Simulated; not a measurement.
# As2Cd2Ca, r2SCAN: a self-consistent calculation at fixed positions

Program: an electronic-structure code (development build), plane waves with its own PAW datasets. The cell is strained, with displaced atoms. It was generated, and needn't be a real material.

## Input

Lengths are in Å, energies in eV and positions fractional. Keys for the starting density, mixing and convergence are left out.

```yaml
crystal:
  lattice:
    - [4.308229, 0.024228, -0.005385]
    - [-2.133132, 3.849656, 0.023155]
    - [-0.00881, 0.038658, 7.382182]
  atoms:
    - { symbol: As, position: [0.291414, 0.668051, 0.21961] }
    - { symbol: As, position: [0.606108, 0.262243, 0.772442] }
    - { symbol: Cd, position: [0.414656, 0.782732, 0.620829] }
    - { symbol: Cd, position: [0.625431, 0.285029, 0.347322] }
    - { symbol: Ca, position: [0.08412, 0.027138, 0.943498] }
kpoints:
  mp_grid: { grid: [5, 5, 3], shift: [0.5, 0.5, 0.0] }
magnetization:
  spin_polarized: false
scf:
  occupations: { method: fermi_dirac }
  lower_state_search: "off"
hamiltonian:
  pseudopotentials: { kind: paw }
  xc: r2scan
basis:
  ecutwfc: 500
```

## Result

- Free energy: -28088.1006 eV per cell, -5617.6201 eV per atom (its zero depends on the PAW datasets)
- Energy extrapolated to zero smearing: -28088.1004 eV per cell
- Valence electrons: 80
- k-points at the start of the run: 38
- Spin: not polarised

Electrons near each atom are the smooth valence density's integral over a sphere (radii in Å: As 1.40, Cd 1.40, Ca 1.40). The spheres may overlap, only waves up to 11 Å⁻¹ are summed, and the values aren't ionic charges.

| Atom | Electrons |
|---|---|
| As 1 | 14.11 |
| As 2 | 14.56 |
| Cd 3 | 18.93 |
| Cd 4 | 18.75 |
| Ca 5 | 8.63 |

Long-wave Fourier components of the smooth valence density, as its integral over the cell times exp(-iG·r), in electrons:

| h k l | d, Å | Re | Im |
|---|---|---|---|
| 0 0 1 | 7.382 | -11.2 | 0.71 |
| 0 1 0 | 3.861 | -0.22 | -2.69 |
| 1 0 0 | 3.780 | -30.3 | -4.33 |
| 1 -1 0 | 3.745 | -27.0 | -5.52 |
| 0 0 2 | 3.691 | -21.1 | 2.37 |
| 0 1 1 | 3.437 | 3.52 | 8.41 |
| 0 1 -1 | 3.407 | 4.99 | -14.1 |
| 1 0 1 | 3.369 | 15.6 | -8.61 |
| 1 0 -1 | 3.361 | 20.4 | -0.36 |
| 1 -1 -1 | 3.349 | 14.6 | -5.81 |
| 1 -1 1 | 3.330 | 14.4 | 0.65 |
| 0 1 2 | 2.682 | 39.5 | 5.29 |
| 0 1 -2 | 2.654 | -19.8 | 5.78 |
| 1 0 2 | 2.645 | -2.80 | 1.65 |

This state isn't known to be the ground state.
